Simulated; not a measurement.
# O3ScRh, a composed functional: a self-consistent calculation at fixed positions

Program: an electronic-structure code (development build), plane waves with its own PAW datasets. The cell is a known structure type with other elements put in, at an estimated volume. It was generated, and needn't be a real material.

## Input

Lengths are in Å, energies in eV and positions fractional. Keys for the starting density, mixing and convergence are left out.

```yaml
crystal:
  lattice:
    - [3.861464, 0.0, 0.0]
    - [0.0, 3.861464, 0.0]
    - [0.0, 0.0, 3.861464]
  atoms:
    - { symbol: O, position: [0.5, 0.5, 0.0] }
    - { symbol: O, position: [0.0, 0.5, 0.5] }
    - { symbol: O, position: [0.5, 0.0, 0.5] }
    - { symbol: Sc, position: [0.5, 0.5, 0.5] }
    - { symbol: Rh, position: [0.0, 0.0, 0.0], spin: 1.0 }
kpoints:
  mp_grid: { grid: [3, 3, 3], shift: [0, 0, 0] }
magnetization:
  spin_polarized: true
scf:
  occupations: { method: fermi_dirac }
hamiltonian:
  pseudopotentials: { kind: paw }
  xc: { exchange: pbe, correlation: pbe, exx: { coeff: 0.278 } }
basis:
  ecutwfc: 420
```

## Result

The hybrid ran on the mesh above. Its free energy and density were then corrected to a 5×5×5 mesh, by adding the change that a PBE run showed between the two meshes.

- Free energy: -10239.9832 eV per cell, -2047.9966 eV per atom (its zero depends on the PAW datasets)
- Valence electrons: 46
- k-points at the start of the run: 4
- Spin: collinear
- Total spin moment of the cell: about 4.0 μB

Electrons near each atom are the smooth valence density's integral over a sphere (radii in Å: O 0.95, Sc 1.40, Rh 1.40). The spheres may overlap, only waves up to 11 Å⁻¹ are summed, and the values aren't ionic charges. The spin moments are the program's own, from other spheres that don't overlap.

| Atom | Electrons | Spin moment, μB |
|---|---|---|
| O 1 | 5.68 | 0.51 |
| O 2 | 5.68 | 0.51 |
| O 3 | 5.68 | 0.51 |
| Sc 4 | 11.33 | -0.04 |
| Rh 5 | 15.29 | 2.43 |

Long-wave Fourier components of the smooth valence density, as the integral over the cell of the density times exp(-iG·r), in electrons:

| h k l | d, Å | Re | Im |
|---|---|---|---|
| 0 0 1 | 3.861 | -0.30 | 0.00 |
| 0 1 0 | 3.861 | -0.30 | 0.00 |
| 1 0 0 | 3.861 | -0.30 | 0.00 |
| 0 1 1 | 2.731 | 11.4 | 0.00 |
| 0 1 -1 | 2.731 | 11.4 | 0.00 |
| 1 0 1 | 2.731 | 11.4 | 0.00 |
| 1 0 -1 | 2.731 | 11.4 | 0.00 |
| 1 1 0 | 2.731 | 11.4 | 0.00 |
| 1 -1 0 | 2.731 | 11.4 | 0.00 |
| 1 1 1 | 2.229 | 13.5 | 0.00 |
| 1 1 -1 | 2.229 | 13.5 | 0.00 |
| 1 -1 1 | 2.229 | 13.5 | 0.00 |
| 1 -1 -1 | 2.229 | 13.5 | 0.00 |
| 0 0 2 | 1.931 | 19.0 | 0.00 |

This state isn't known to be the ground state. The atoms' spin moments are those before the correction to the finer mesh.
